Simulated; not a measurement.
# Ni6Se4Pb3, r2SCAN: a self-consistent calculation at fixed positions

Program: an electronic-structure code (development build), plane waves with its own PAW datasets. The cell is a crystal's, with a point defect. It was generated, and needn't be a real material.

## Input

Lengths are in Å, energies in eV and positions fractional. Keys for the starting density, mixing and convergence are left out.

```yaml
crystal:
  lattice:
    - [5.579418, 3.32172, -4.787249]
    - [-2.603225, 4.713725, 0.036872]
    - [2.909115, 1.783945, 5.011904]
  atoms:
    - { symbol: Ni, position: [0.249565, 0.242353, 0.747825] }
    - { symbol: Ni, position: [0.749839, 0.743401, 0.262789] }
    - { symbol: Ni, position: [0.99008, 0.003161, 0.468242] }
    - { symbol: Ni, position: [0.510919, 0.494369, 0.018785] }
    - { symbol: Ni, position: [0.249581, 0.766059, 0.760455] }
    - { symbol: Ni, position: [0.765893, 0.231725, 0.273897] }
    - { symbol: Se, position: [0.210382, 0.510901, 0.046395] }
    - { symbol: Se, position: [0.704724, 0.982867, 0.576682] }
    - { symbol: Se, position: [0.284131, 0.969703, 0.445341] }
    - { symbol: Se, position: [0.775448, 0.508737, 0.940211] }
    - { symbol: Pb, position: [0.98335, 0.501701, 0.509259] }
    - { symbol: Pb, position: [0.015625, 0.985506, 0.007537] }
    - { symbol: Pb, position: [0.47245, 0.498143, 0.477334] }
kpoints:
  mp_grid: { grid: [3, 4, 3], shift: [0.5, 0.5, 0.5] }
magnetization:
  spin_polarized: false
scf:
  occupations: { method: fermi_dirac }
  lower_state_search: "off"
hamiltonian:
  pseudopotentials: { kind: paw }
  xc: r2scan
basis:
  ecutwfc: 500
```

## Result

- Free energy: -92748.0753 eV per cell, -7134.4673 eV per atom (its zero depends on the PAW datasets)
- Energy extrapolated to zero smearing: -92747.9291 eV per cell
- Valence electrons: 214
- k-points at the start of the run: 18
- Spin: not polarised

Electrons near each atom are the smooth valence density's integral over a sphere (radii in Å: Ni 1.38, Se 1.40, Pb 1.40). The spheres may overlap, only waves up to 11 Å⁻¹ are summed, and the values aren't ionic charges.

| Atom | Electrons |
|---|---|
| Ni 1 | 17.56 |
| Ni 2 | 17.64 |
| Ni 3 | 17.74 |
| Ni 4 | 17.54 |
| Ni 5 | 17.89 |
| Ni 6 | 17.66 |
| Se 7 | 15.25 |
| Se 8 | 15.08 |
| Se 9 | 15.24 |
| Se 10 | 15.20 |
| Pb 11 | 12.04 |
| Pb 12 | 11.95 |
| Pb 13 | 11.94 |

Long-wave Fourier components of the smooth valence density, as its integral over the cell times exp(-iG·r), in electrons:

| h k l | d, Å | Re | Im |
|---|---|---|---|
| 1 0 0 | 8.059 | 13.1 | 0.12 |
| 0 0 1 | 6.056 | -13.4 | -3.63 |
| 0 1 0 | 5.381 | -7.74 | 5.97 |
| 1 0 -1 | 4.933 | -54.8 | -1.80 |
| 1 0 1 | 4.755 | 34.2 | -6.04 |
| 1 1 0 | 4.524 | 30.9 | -2.72 |
| 1 -1 0 | 4.428 | 28.5 | -1.13 |
| 0 1 1 | 4.088 | -48.4 | 1.85 |
| 2 0 0 | 4.030 | -48.2 | 2.37 |
| 0 1 -1 | 3.960 | -48.7 | -0.02 |
| 1 -1 -1 | 3.658 | 6.99 | 0.42 |
| 1 1 1 | 3.634 | 9.78 | -9.33 |
| 1 1 -1 | 3.615 | 8.60 | 9.00 |
| 1 -1 1 | 3.496 | 13.3 | -11.3 |

This state isn't known to be the ground state.
